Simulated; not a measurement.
# H8N4Li4, PBE: a self-consistent calculation at fixed positions

Program: an electronic-structure code (development build), plane waves with its own PAW datasets. The cell matches entry 1535838 of the Crystallography Open Database, at 0.981 times its volume per atom.

## Input

Lengths are in Å, energies in eV and positions fractional. Keys for the starting density, mixing and convergence are left out.

```yaml
crystal:
  lattice:
    - [0.0, 5.005135, 0.0]
    - [5.005135, 0.0, 0.0]
    - [2.502568, 2.502568, -5.107484]
  atoms:
    - { symbol: H, position: [0.482, 0.509, 0.76] }
    - { symbol: H, position: [0.491, 0.242, 0.24] }
    - { symbol: H, position: [0.758, 0.731, 0.76] }
    - { symbol: H, position: [0.269, 0.518, 0.24] }
    - { symbol: "N", position: [0.36, 0.3432, 0.7704] }
    - { symbol: "N", position: [0.6568, 0.1304, 0.2296] }
    - { symbol: "N", position: [0.8696, 0.8864, 0.7704] }
    - { symbol: "N", position: [0.1136, 0.64, 0.2296] }
    - { symbol: Li, position: [0.0, 0.0, 0.0] }
    - { symbol: Li, position: [0.75, 0.25, 0.5] }
    - { symbol: Li, position: [0.5042, 0.0042, 0.9916] }
    - { symbol: Li, position: [0.9958, 0.4958, 0.0084] }
    - { symbol: H, position: [0.299, 0.421, 0.628] }
    - { symbol: H, position: [0.579, 0.927, 0.372] }
    - { symbol: H, position: [0.073, 0.951, 0.628] }
    - { symbol: H, position: [0.049, 0.701, 0.372] }
kpoints:
  mp_grid: { grid: [4, 4, 4], shift: [0.0, 0.0, 0.0] }
magnetization:
  spin_polarized: false
scf:
  occupations: { method: fermi_dirac }
  lower_state_search: "off"
hamiltonian:
  pseudopotentials: { kind: paw }
  xc: pbe
basis:
  ecutwfc: 420
```

## Result

- Free energy: -2489.4348 eV per cell, -155.5897 eV per atom (its zero depends on the PAW datasets)
- Energy extrapolated to zero smearing: -2489.4348 eV per cell
- Valence electrons: 40
- k-points at the start of the run: 14
- Spin: not polarised

Electrons near each atom are the smooth valence density's integral over a sphere (radii in Å: H 0.66, N 1.02, Li 1.40). The spheres may overlap, only waves up to 11 Å⁻¹ are summed, and the values aren't ionic charges.

| Atom | Electrons |
|---|---|
| H 1 | 1.02 |
| H 2 | 1.02 |
| H 3 | 1.02 |
| H 4 | 1.02 |
| N 5 | 5.35 |
| N 6 | 5.35 |
| N 7 | 5.35 |
| N 8 | 5.35 |
| Li 9 | 3.48 |
| Li 10 | 3.02 |
| Li 11 | 3.24 |
| Li 12 | 3.24 |
| H 13 | 1.03 |
| H 14 | 1.03 |
| H 15 | 1.03 |
| H 16 | 1.03 |

Long-wave Fourier components of the smooth valence density, as its integral over the cell times exp(-iG·r), in electrons:

| h k l | d, Å | Re | Im |
|---|---|---|---|
| 0 0 1 | 5.107 | 5.28 | 0.00 |
| 0 1 0 | 4.495 | 2.46 | -2.08 |
| 1 0 0 | 4.495 | 2.46 | 2.08 |
| 1 0 1 | 4.495 | 2.46 | -2.08 |
| 0 1 1 | 4.495 | 2.46 | 2.08 |
| 1 1 1 | 3.539 | -2.83 | 0.00 |
| 1 -1 0 | 3.539 | -2.83 | 0.00 |
| 1 1 0 | 2.909 | -0.03 | 15.9 |
| 1 1 2 | 2.909 | -0.03 | -15.9 |
| 1 -1 1 | 2.909 | -0.03 | 15.9 |
| 1 -1 -1 | 2.909 | -0.03 | -15.9 |
| 0 1 -1 | 2.815 | 1.43 | 0.82 |
| 0 1 2 | 2.815 | 1.43 | -0.82 |
| 1 0 2 | 2.815 | 1.43 | 0.82 |

This state isn't known to be the ground state.
